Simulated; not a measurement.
# PdTb2Si4Al6, PBE: a self-consistent calculation at fixed positions

Program: an electronic-structure code (development build), plane waves with its own PAW datasets. The cell is a known structure type with other elements put in, at an estimated volume. It was generated, and needn't be a real material.

## Input

Lengths are in Å, energies in eV and positions fractional. Keys for the starting density, mixing and convergence are left out.

```yaml
crystal:
  lattice:
    - [4.180122, 0.0, 0.0]
    - [-2.090061, 3.620096, 0.0]
    - [-2.090061, 1.206699, 17.101676]
  atoms:
    - { symbol: Pd, position: [0.0, 0.0, 0.0] }
    - { symbol: Tb, position: [0.43357, 0.56643, 0.30081] }
    - { symbol: Tb, position: [0.56643, 0.43357, 0.69919] }
    - { symbol: Si, position: [0.13491, 0.86509, 0.40473] }
    - { symbol: Si, position: [0.86509, 0.13491, 0.59527] }
    - { symbol: Al, position: [0.68206, 0.31794, 0.04608] }
    - { symbol: Al, position: [0.31794, 0.68206, 0.95392] }
    - { symbol: Al, position: [0.81494, 0.18506, 0.44472] }
    - { symbol: Al, position: [0.18506, 0.81494, 0.55528] }
    - { symbol: Si, position: [0.73371, 0.26629, 0.20103] }
    - { symbol: Si, position: [0.26629, 0.73371, 0.79897] }
    - { symbol: Al, position: [0.04996, 0.95004, 0.14988] }
    - { symbol: Al, position: [0.95004, 0.04996, 0.85012] }
kpoints:
  mp_grid: { grid: [5, 5, 1], shift: [0.0, 0.0, 0.0] }
magnetization:
  spin_polarized: false
scf:
  occupations: { method: fermi_dirac, width: 0.0464 }
  lower_state_search: "off"
hamiltonian:
  pseudopotentials: { kind: paw }
  xc: pbe
basis:
  ecutwfc: 420
```

## Result

- Free energy: -32623.6351 eV per cell, -2509.5104 eV per atom (its zero depends on the PAW datasets)
- Energy extrapolated to zero smearing: -32623.3505 eV per cell
- Valence electrons: 90
- k-points at the start of the run: 9
- Spin: not polarised

Electrons near each atom are the smooth valence density's integral over a sphere (radii in Å: Pd 1.40, Tb 1.40, Si 1.40, Al 1.40). The spheres may overlap, only waves up to 11 Å⁻¹ are summed, and the values aren't ionic charges.

| Atom | Electrons |
|---|---|
| Pd 1 | 17.69 |
| Tb 2 | 16.88 |
| Tb 3 | 16.88 |
| Si 4 | 3.49 |
| Si 5 | 3.49 |
| Al 6 | 2.21 |
| Al 7 | 2.21 |
| Al 8 | 2.16 |
| Al 9 | 2.16 |
| Si 10 | 3.42 |
| Si 11 | 3.42 |
| Al 12 | 2.11 |
| Al 13 | 2.11 |

Long-wave Fourier components of the smooth valence density, as its integral over the cell times exp(-iG·r), in electrons:

| h k l | d, Å | Re | Im |
|---|---|---|---|
| 0 0 1 | 17.102 | 5.47 | 0.00 |
| 0 0 2 | 8.551 | -8.00 | 0.00 |
| 0 0 3 | 5.701 | 35.9 | 0.00 |
| 0 0 4 | 4.275 | 20.4 | 0.00 |
| 0 1 0 | 3.611 | -7.21 | 0.00 |
| 1 0 0 | 3.611 | -7.21 | 0.00 |
| 1 -1 -1 | 3.611 | -7.22 | 0.00 |
| 0 1 1 | 3.585 | 26.1 | 0.00 |
| 1 0 -1 | 3.585 | 26.1 | 0.00 |
| 1 -1 0 | 3.585 | 26.1 | 0.00 |
| 0 1 -1 | 3.484 | 10.5 | 0.00 |
| 1 0 1 | 3.484 | 10.5 | 0.00 |
| 1 -1 -2 | 3.484 | 10.5 | 0.00 |
| 0 0 5 | 3.420 | -6.19 | 0.00 |

A later search on this cell and these settings reached a state 1.3 meV per atom lower, so the state above isn't the ground state.
